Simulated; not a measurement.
# Ni2SmP2, PBE: a self-consistent calculation at fixed positions

Program: an electronic-structure code (development build), plane waves with its own PAW datasets. The cell is strained, with displaced atoms. It was generated, and needn't be a real material.

## Input

Lengths are in Å, energies in eV and positions fractional. Keys for the starting density, mixing and convergence are left out.

```yaml
crystal:
  lattice:
    - [-0.092042, 3.835356, 0.127933]
    - [3.84273, -0.092042, -0.03031]
    - [1.911706, 1.71818, -4.598664]
  atoms:
    - { symbol: Ni, position: [0.750454, 0.255824, 0.497071] }
    - { symbol: Ni, position: [0.257507, 0.75066, 0.495376] }
    - { symbol: Sm, position: [0.001226, 0.987064, 0.006804] }
    - { symbol: P, position: [0.369029, 0.372892, 0.255338] }
    - { symbol: P, position: [0.617287, 0.618759, 0.75644] }
kpoints:
  mp_grid: { grid: [5, 5, 4], shift: [0.5, 0.5, 0.0] }
magnetization:
  spin_polarized: false
scf:
  occupations: { method: fermi_dirac }
  lower_state_search: "off"
hamiltonian:
  pseudopotentials: { kind: paw }
  xc: pbe
basis:
  ecutwfc: 420
```

## Result

- Free energy: -21435.8343 eV per cell, -4287.1669 eV per atom (its zero depends on the PAW datasets)
- Energy extrapolated to zero smearing: -21435.4709 eV per cell
- Valence electrons: 62
- k-points at the start of the run: 51
- Spin: not polarised

Electrons near each atom are the smooth valence density's integral over a sphere (radii in Å: Ni 1.38, Sm 1.40, P 1.39). The spheres may overlap, only waves up to 11 Å⁻¹ are summed, and the values aren't ionic charges.

| Atom | Electrons |
|---|---|
| Ni 1 | 18.31 |
| Ni 2 | 18.33 |
| Sm 3 | 13.90 |
| P 4 | 5.27 |
| P 5 | 5.14 |

Long-wave Fourier components of the smooth valence density, as the integral over the cell of the density times exp(-iG·r), in electrons:

| h k l | d, Å | Re | Im |
|---|---|---|---|
| 0 0 1 | 4.639 | -19.7 | -1.27 |
| 1 0 0 | 3.622 | 6.05 | -0.22 |
| 0 1 1 | 3.564 | 7.34 | 0.43 |
| 0 1 0 | 3.531 | 6.10 | 0.74 |
| 1 0 1 | 3.458 | 7.08 | -0.52 |
| 1 -1 0 | 2.776 | -15.3 | -0.54 |
| 1 1 1 | 2.648 | -15.5 | 0.88 |
| 1 0 -1 | 2.486 | 9.20 | 0.34 |
| 1 -1 -1 | 2.445 | 31.1 | -1.01 |
| 0 1 2 | 2.424 | 7.51 | -0.12 |
| 0 1 -1 | 2.393 | 8.14 | 0.89 |
| 1 1 0 | 2.337 | 30.0 | -0.61 |
| 1 0 2 | 2.332 | 7.24 | -0.64 |
| 1 -1 1 | 2.324 | 29.8 | -0.38 |

This state isn't known to be the ground state. Spin polarisation was switched off, and a magnetic state may lie much lower.
